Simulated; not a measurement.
# Ca2CuO3, HSE06: a self-consistent calculation at fixed positions

Program: an electronic-structure code (development build), plane waves with its own PAW datasets. The cell matches entry 2002257 of the Crystallography Open Database, at 0.972 times its volume per atom.

## Input

Lengths are in Å, energies in eV and positions fractional. Keys for the starting density, mixing and convergence are left out.

```yaml
crystal:
  lattice:
    - [-6.06128023, 1.87152365, 1.61399724]
    - [6.06128023, -1.87152365, 1.61399724]
    - [6.06128023, 1.87152365, -1.61399724]
  atoms:
    - { symbol: Ca, position: [0.5, 0.65, 0.15] }
    - { symbol: Ca, position: [0.5, 0.35, 0.85] }
    - { symbol: Cu, position: [0.5, 0.0, 0.5], spin: 1.0 }
    - { symbol: O, position: [0.5, 0.84, 0.34] }
    - { symbol: O, position: [0.5, 0.16, 0.66] }
    - { symbol: O, position: [0.0, 0.0, 0.0] }
kpoints:
  mp_grid: { grid: [7, 6, 5], shift: [0, 0, 0] }
magnetization:
  spin_polarized: true
scf:
  occupations: { method: fermi_dirac, width: 0.0267 }
hamiltonian:
  pseudopotentials: { kind: paw }
  xc: hse06
basis:
  ecutwfc: 420
```

## Result

- Free energy: -11966.7031 eV per cell, -1994.4505 eV per atom (its zero depends on the PAW datasets)
- Energy extrapolated to zero smearing: -11966.7031 eV per cell
- Valence electrons: 57
- k-points at the start of the run: 106
- Spin: collinear
- Total spin moment of the cell: about 1.0 μB

Electrons near each atom are the smooth valence density's integral over a sphere (radii in Å: Ca 1.40, Cu 1.40, O 0.95). The spheres may overlap, only waves up to 11 Å⁻¹ are summed, and the values aren't ionic charges. The spin moments are the program's own, from other spheres that don't overlap.

| Atom | Electrons | Spin moment, μB |
|---|---|---|
| Ca 1 | 8.62 | 0.00 |
| Ca 2 | 8.62 | 0.00 |
| Cu 3 | 19.44 | 0.70 |
| O 4 | 5.73 | 0.09 |
| O 5 | 5.73 | 0.09 |
| O 6 | 5.81 | 0.12 |

Long-wave Fourier components of the smooth valence density, as its integral over the cell times exp(-iG·r), in electrons:

| h k l | d, Å | Re | Im |
|---|---|---|---|
| 1 -1 -1 | 6.061 | 13.1 | 0.00 |
| 0 0 1 | 3.576 | -8.23 | 0.00 |
| 1 -1 0 | 3.576 | -8.23 | 0.00 |
| 0 1 0 | 3.119 | 17.5 | 0.00 |
| 1 0 -1 | 3.119 | 17.5 | 0.00 |
| 2 -2 -2 | 3.031 | 3.91 | 0.00 |
| 1 -1 -2 | 2.746 | -10.9 | 0.00 |
| 2 -2 -1 | 2.746 | -10.9 | 0.00 |
| 1 -2 -1 | 2.522 | 18.5 | 0.00 |
| 2 -1 -2 | 2.522 | 18.5 | 0.00 |
| 0 1 -1 | 2.445 | -26.2 | 0.00 |
| 1 0 0 | 2.445 | -26.2 | 0.00 |
| 0 1 1 | 2.267 | -3.15 | 0.00 |
| 1 0 -2 | 2.267 | -3.15 | 0.00 |

This state isn't known to be the ground state.
